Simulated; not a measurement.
# Cs4F8O2Te2, PBE: a self-consistent calculation at fixed positions

Program: an electronic-structure code (development build), plane waves with its own PAW datasets. The cell is strained, with displaced atoms. It was generated, and needn't be a real material.

## Input

Lengths are in Å, energies in eV and positions fractional. Keys for the starting density, mixing and convergence are left out.

```yaml
crystal:
  lattice:
    - [6.712581, -0.150795, -0.047906]
    - [3.521167, -7.724485, 0.024311]
    - [0.051312, 0.04728, -7.277063]
  atoms:
    - { symbol: Cs, position: [0.572075, 0.876993, 0.744127] }
    - { symbol: Cs, position: [0.437509, 0.130267, 0.255887] }
    - { symbol: F, position: [0.113831, 0.217607, 0.951866] }
    - { symbol: F, position: [0.882218, 0.780484, 0.446406] }
    - { symbol: F, position: [0.33326, 0.780269, 0.053939] }
    - { symbol: F, position: [0.669015, 0.209255, 0.552532] }
    - { symbol: F, position: [0.882488, 0.783341, 0.047824] }
    - { symbol: F, position: [0.1105, 0.213149, 0.548738] }
    - { symbol: F, position: [0.671199, 0.21018, 0.944383] }
    - { symbol: F, position: [0.331332, 0.783799, 0.446352] }
    - { symbol: Cs, position: [0.251569, 0.511281, 0.74248] }
    - { symbol: Cs, position: [0.753929, 0.48528, 0.249329] }
    - { symbol: O, position: [0.774064, 0.454266, 0.750668] }
    - { symbol: O, position: [0.226489, 0.542696, 0.241114] }
    - { symbol: Te, position: [0.88852, 0.211232, 0.75414] }
    - { symbol: Te, position: [0.105724, 0.789238, 0.24487] }
kpoints:
  mp_grid: { grid: [3, 3, 3], shift: [0.5, 0.5, 0.0] }
magnetization:
  spin_polarized: false
scf:
  occupations: { method: fermi_dirac }
  lower_state_search: "off"
hamiltonian:
  pseudopotentials: { kind: paw }
  xc: pbe
basis:
  ecutwfc: 420
```

## Result

- Free energy: -44254.0985 eV per cell, -2765.8812 eV per atom (its zero depends on the PAW datasets)
- Energy extrapolated to zero smearing: -44254.0985 eV per cell
- Valence electrons: 136
- k-points at the start of the run: 14
- Spin: not polarised

Electrons near each atom are the smooth valence density's integral over a sphere (radii in Å: Cs 1.40, F 0.96, O 0.95, Te 1.40). The spheres may overlap, only waves up to 11 Å⁻¹ are summed, and the values aren't ionic charges.

| Atom | Electrons |
|---|---|
| Cs 1 | 6.69 |
| Cs 2 | 6.69 |
| F 3 | 6.68 |
| F 4 | 6.69 |
| F 5 | 6.71 |
| F 6 | 6.69 |
| F 7 | 6.69 |
| F 8 | 6.69 |
| F 9 | 6.72 |
| F 10 | 6.68 |
| Cs 11 | 6.68 |
| Cs 12 | 6.68 |
| O 13 | 5.65 |
| O 14 | 5.63 |
| Te 15 | 14.41 |
| Te 16 | 14.33 |

Long-wave Fourier components of the smooth valence density, as its integral over the cell times exp(-iG·r), in electrons:

| h k l | d, Å | Re | Im |
|---|---|---|---|
| 0 1 0 | 7.643 | 2.97 | -0.30 |
| 0 0 1 | 7.276 | 0.33 | -0.17 |
| 1 1 0 | 6.244 | 18.3 | 1.02 |
| 1 0 0 | 6.045 | 17.7 | 1.16 |
| 0 1 -1 | 5.305 | -35.1 | -0.25 |
| 0 1 1 | 5.235 | 34.1 | 0.65 |
| 1 1 1 | 4.758 | 20.5 | 0.59 |
| 1 1 -1 | 4.720 | -18.8 | -0.14 |
| 1 0 1 | 4.692 | -20.9 | -0.36 |
| 1 0 -1 | 4.608 | 22.8 | 0.22 |
| 1 2 0 | 4.146 | -21.6 | 0.17 |
| 1 -1 0 | 3.974 | -21.4 | 0.90 |
| 0 2 0 | 3.821 | -45.6 | -1.10 |
| 0 0 2 | 3.638 | -9.46 | -0.59 |

This state isn't known to be the ground state.
